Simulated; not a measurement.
# ISm, r2SCAN: a self-consistent calculation at fixed positions

Program: an electronic-structure code (development build), plane waves with its own PAW datasets. The system is an isolated atom, molecule or cluster in a periodic box.

## Input

Lengths are in Å, energies in eV and positions fractional. Keys for the starting density, mixing and convergence are left out.

```yaml
crystal:
  lattice:
    - [12.566086, 0.0, 0.0]
    - [0.0, 13.347928, 0.0]
    - [0.0, 0.0, 11.442956]
  atoms:
    - { symbol: I, position: [0.718809, 0.380965, 0.691383] }
    - { symbol: Sm, position: [0.835115, 0.274337, 0.509412] }
kpoints:
  mp_grid: { grid: [1, 1, 1], shift: [0.0, 0.0, 0.0] }
magnetization:
  spin_polarized: false
scf:
  occupations: { method: fermi_dirac }
  lower_state_search: standard
hamiltonian:
  pseudopotentials: { kind: paw }
  xc: r2scan
basis:
  ecutwfc: 500
```

## Result

- Free energy: -15780.5711 eV per cell, -7890.2855 eV per atom (its zero depends on the PAW datasets)
- Energy extrapolated to zero smearing: -15780.4777 eV per cell
- Valence electrons: 33
- k-points at the start of the run: 1
- Spin: not polarised

Electrons near each atom are the smooth valence density's integral over a sphere (radii in Å: I 1.40, Sm 1.40). The spheres may overlap, only waves up to 11 Å⁻¹ are summed, and the values aren't ionic charges.

| Atom | Electrons |
|---|---|
| I 1 | 15.13 |
| Sm 2 | 13.66 |

Long-wave Fourier components of the smooth valence density, as its integral over the cell times exp(-iG·r), in electrons:

| h k l | d, Å | Re | Im |
|---|---|---|---|
| 0 1 0 | 13.348 | -14.6 | -26.3 |
| 1 0 0 | 12.566 | 4.37 | 29.2 |
| 0 0 1 | 11.443 | -20.7 | 16.4 |
| 1 1 0 | 9.149 | 24.2 | -18.6 |
| 1 -1 0 | 9.149 | -21.8 | -8.43 |
| 0 1 1 | 8.688 | 17.5 | 6.87 |
| 0 1 -1 | 8.688 | -4.62 | 29.1 |
| 1 0 1 | 8.461 | -21.4 | -20.3 |
| 1 0 -1 | 8.461 | 9.31 | -15.4 |
| 1 1 1 | 7.146 | -6.08 | 24.3 |
| 1 1 -1 | 7.146 | -24.1 | -0.40 |
| 1 -1 1 | 7.146 | 27.6 | -8.67 |
| 1 -1 -1 | 7.146 | 3.57 | 8.10 |
| 0 2 0 | 6.674 | -11.7 | 19.3 |

This state isn't known to be the ground state.
